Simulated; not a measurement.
# Sb3CuHf2, a composed functional: a self-consistent calculation at fixed positions

Program: an electronic-structure code (development build), plane waves with its own PAW datasets. The cell matches entry 1526691 of the Crystallography Open Database, at 0.966 times its volume per atom.

## Input

Lengths are in Å, energies in eV and positions fractional. Keys for the starting density, mixing and convergence are left out.

```yaml
crystal:
  lattice:
    - [3.87701587, 0.0, 0.0]
    - [0.0, 3.87701587, 0.0]
    - [0.0, 0.0, 8.49698805]
  atoms:
    - { symbol: Sb, position: [0.5, 0.5, 0.0] }
    - { symbol: Cu, position: [0.0, 0.0, 0.0], spin: 1.0 }
    - { symbol: Hf, position: [0.0, 0.5, 0.734] }
    - { symbol: Hf, position: [0.5, 0.0, 0.266] }
    - { symbol: Sb, position: [0.0, 0.5, 0.382] }
    - { symbol: Sb, position: [0.5, 0.0, 0.618] }
kpoints:
  mp_grid: { grid: [5, 5, 2], shift: [0, 0, 0] }
magnetization:
  spin_polarized: true
scf:
  occupations: { method: fermi_dirac, width: 0.0295 }
hamiltonian:
  pseudopotentials: { kind: paw }
  xc: { preset: r2scan0, exx: 0.371 }
basis:
  ecutwfc: 500
```

## Result

- Free energy: -57581.0484 eV per cell, -9596.8414 eV per atom (its zero depends on the PAW datasets)
- Energy extrapolated to zero smearing: -57581.0475 eV per cell
- Valence electrons: 116
- k-points at the start of the run: 12
- Spin: collinear
- Total spin moment of the cell: about 0.5 μB

Electrons near each atom are the smooth valence density's integral over a sphere (radii in Å: Sb 1.40, Cu 1.40, Hf 1.40). The spheres may overlap, only waves up to 11 Å⁻¹ are summed, and the values aren't ionic charges. The spin moments are the program's own, from other spheres that don't overlap.

| Atom | Electrons | Spin moment, μB |
|---|---|---|
| Sb 1 | 13.30 | -0.01 |
| Cu 2 | 18.62 | 0.02 |
| Hf 3 | 23.87 | 0.11 |
| Hf 4 | 23.87 | 0.11 |
| Sb 5 | 13.34 | 0.02 |
| Sb 6 | 13.34 | 0.02 |

Long-wave Fourier components of the smooth valence density, as its integral over the cell times exp(-iG·r), in electrons:

| h k l | d, Å | Re | Im |
|---|---|---|---|
| 0 0 1 | 8.497 | 6.79 | 0.00 |
| 0 0 2 | 4.248 | -11.0 | 0.00 |
| 0 1 0 | 3.877 | 5.37 | 0.00 |
| 1 0 0 | 3.877 | 5.37 | 0.00 |
| 0 1 1 | 3.527 | 5.56 | -24.3 |
| 0 1 -1 | 3.527 | 5.56 | 24.3 |
| 1 0 1 | 3.527 | 5.56 | 24.3 |
| 1 0 -1 | 3.527 | 5.56 | -24.3 |
| 0 1 2 | 2.864 | 5.83 | -10.3 |
| 0 1 -2 | 2.864 | 5.83 | 10.3 |
| 1 0 2 | 2.864 | 5.83 | 10.3 |
| 1 0 -2 | 2.864 | 5.83 | -10.3 |
| 0 0 3 | 2.832 | 43.0 | 0.00 |
| 1 1 0 | 2.741 | -26.6 | 0.00 |

This state isn't known to be the ground state.
